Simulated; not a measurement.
# Se4In2Tl2, a composed functional: a self-consistent calculation at fixed positions

Program: an electronic-structure code (development build), plane waves with its own PAW datasets. The cell is strained, with displaced atoms. It was generated, and needn't be a real material.

## Input

Lengths are in Å, energies in eV and positions fractional. Keys for the starting density, mixing and convergence are left out.

```yaml
crystal:
  lattice:
    - [-4.090333, 4.005561, 3.41186]
    - [4.076505, -4.013419, 3.404846]
    - [4.070452, 3.993538, -3.421093]
  atoms:
    - { symbol: Se, position: [0.626825, 0.152172, 0.814873] }
    - { symbol: Se, position: [0.170198, 0.352529, 0.497675] }
    - { symbol: Se, position: [0.294084, 0.81945, 0.12813] }
    - { symbol: Se, position: [0.831381, 0.678369, 0.51553] }
    - { symbol: In, position: [0.265156, 0.254569, 0.001272] }
    - { symbol: In, position: [0.754328, 0.762976, 0.991857] }
    - { symbol: Tl, position: [0.738425, 0.236146, 0.479997] }
    - { symbol: Tl, position: [0.233263, 0.716715, 0.494212] }
kpoints:
  mp_grid: { grid: [2, 2, 2], shift: [0, 0, 0] }
magnetization:
  spin_polarized: false
scf:
  occupations: { method: cold, width: 0.025 }
hamiltonian:
  pseudopotentials: { kind: paw }
  xc:
    exchange: pbe
    correlation: pbe
    exx: { coeff: 0.208, omega: 0.117 }
basis:
  ecutwfc: 420
```

## Result

The hybrid ran on the mesh above. Its free energy and density were then corrected to a 4×4×3 mesh, by adding the change that a PBE run showed between the two meshes.

- Free energy: -55977.9339 eV per cell, -6997.2417 eV per atom (its zero depends on the PAW datasets)
- Valence electrons: 116
- k-points at the start of the run: 8
- Spin: not polarised

Electrons near each atom are the smooth valence density's integral over a sphere (radii in Å: Se 1.40, In 1.40, Tl 1.40). The spheres may overlap, only waves up to 11 Å⁻¹ are summed, and the values aren't ionic charges.

| Atom | Electrons |
|---|---|
| Se 1 | 15.05 |
| Se 2 | 15.27 |
| Se 3 | 14.96 |
| Se 4 | 15.03 |
| In 5 | 11.22 |
| In 6 | 11.22 |
| Tl 7 | 11.39 |
| Tl 8 | 11.58 |

Long-wave Fourier components of the smooth valence density, as the integral over the cell of the density times exp(-iG·r), in electrons:

| h k l | d, Å | Re | Im |
|---|---|---|---|
| 1 -1 0 | 5.722 | -13.6 | -2.13 |
| 0 0 1 | 5.694 | -12.3 | 2.73 |
| 1 0 -1 | 5.238 | -1.12 | 0.38 |
| 0 1 0 | 5.218 | -1.16 | 2.47 |
| 0 1 -1 | 5.194 | 6.78 | 0.28 |
| 1 0 0 | 5.182 | -0.43 | -3.42 |
| 1 -1 -1 | 4.073 | 8.34 | -4.46 |
| 1 -1 1 | 3.999 | 11.4 | -4.49 |
| 1 1 -1 | 3.408 | 15.1 | 2.17 |
| 2 -1 -1 | 3.212 | -33.1 | -5.15 |
| 1 -2 0 | 3.205 | -30.8 | -5.37 |
| 1 0 -2 | 3.205 | 33.1 | -1.92 |
| 0 1 1 | 3.193 | 32.7 | 4.58 |
| 1 -2 1 | 3.182 | 31.6 | 6.21 |

This state isn't known to be the ground state.
